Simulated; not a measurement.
# Cu4S8Sm4, r2SCAN: a self-consistent calculation at fixed positions

Program: an electronic-structure code (development build), plane waves with its own PAW datasets. The cell matches entry 7222566 of the Crystallography Open Database, at 1.032 times its volume per atom.

## Input

Lengths are in Å, energies in eV and positions fractional. Keys for the starting density, mixing and convergence are left out.

```yaml
crystal:
  lattice:
    - [6.54033286, 0.0, 0.0]
    - [0.0, 7.18310923, 0.0]
    - [-1.00133058, 0.0, 6.77850672]
  atoms:
    - { symbol: Cu, position: [0.41213, 0.15632, 0.43792] }
    - { symbol: Cu, position: [0.58787, 0.65632, 0.06208] }
    - { symbol: Cu, position: [0.58787, 0.84368, 0.56208] }
    - { symbol: Cu, position: [0.41213, 0.34368, 0.93792] }
    - { symbol: S, position: [0.41032, 0.6154, 0.7179] }
    - { symbol: S, position: [0.58968, 0.1154, 0.7821] }
    - { symbol: S, position: [0.58968, 0.3846, 0.2821] }
    - { symbol: S, position: [0.41032, 0.8846, 0.2179] }
    - { symbol: S, position: [0.078, 0.22796, 0.5] }
    - { symbol: S, position: [0.922, 0.72796, 0.0] }
    - { symbol: S, position: [0.922, 0.77204, 0.5] }
    - { symbol: S, position: [0.078, 0.27204, 0.0] }
    - { symbol: Sm, position: [0.80692, 0.05128, 0.19726] }
    - { symbol: Sm, position: [0.19308, 0.55128, 0.30274] }
    - { symbol: Sm, position: [0.19308, 0.94872, 0.80274] }
    - { symbol: Sm, position: [0.80692, 0.44872, 0.69726] }
kpoints:
  mp_grid: { grid: [3, 3, 3], shift: [0.5, 0.0, 0.0] }
magnetization:
  spin_polarized: false
scf:
  occupations: { method: fermi_dirac }
  lower_state_search: standard
hamiltonian:
  pseudopotentials: { kind: paw }
  xc: r2scan
basis:
  ecutwfc: 500
```

## Result

- Free energy: -66808.3597 eV per cell, -4175.5225 eV per atom (its zero depends on the PAW datasets)
- Energy extrapolated to zero smearing: -66807.8979 eV per cell
- Valence electrons: 188
- k-points at the start of the run: 10
- Spin: not polarised

Electrons near each atom are the smooth valence density's integral over a sphere (radii in Å: Cu 1.40, S 1.32, Sm 1.40). The spheres may overlap, only waves up to 11 Å⁻¹ are summed, and the values aren't ionic charges.

| Atom | Electrons |
|---|---|
| Cu 1 | 18.57 |
| Cu 2 | 18.57 |
| Cu 3 | 18.57 |
| Cu 4 | 18.57 |
| S 5 | 5.44 |
| S 6 | 5.44 |
| S 7 | 5.44 |
| S 8 | 5.44 |
| S 9 | 5.45 |
| S 10 | 5.45 |
| S 11 | 5.45 |
| S 12 | 5.45 |
| Sm 13 | 13.60 |
| Sm 14 | 13.60 |
| Sm 15 | 13.60 |
| Sm 16 | 13.60 |

Long-wave Fourier components of the smooth valence density, as its integral over the cell times exp(-iG·r), in electrons:

| h k l | d, Å | Re | Im |
|---|---|---|---|
| 1 0 0 | 6.470 | -40.7 | 0.00 |
| 0 1 1 | 4.930 | -19.7 | 0.00 |
| 0 1 -1 | 4.930 | -19.7 | 0.00 |
| 1 1 0 | 4.807 | -17.4 | 0.00 |
| 1 -1 0 | 4.807 | 17.4 | 0.00 |
| 1 1 -1 | 4.139 | 5.52 | 0.00 |
| 1 -1 -1 | 4.139 | 5.52 | 0.00 |
| 1 1 1 | 3.735 | 50.7 | 0.00 |
| 1 -1 1 | 3.735 | 50.7 | 0.00 |
| 0 2 0 | 3.592 | -3.64 | 0.00 |
| 0 0 2 | 3.389 | 14.3 | 0.00 |
| 2 0 0 | 3.235 | 11.1 | 0.00 |
| 1 0 -2 | 3.201 | -67.3 | 0.00 |
| 0 2 1 | 3.174 | -30.3 | 0.00 |

This state isn't known to be the ground state.
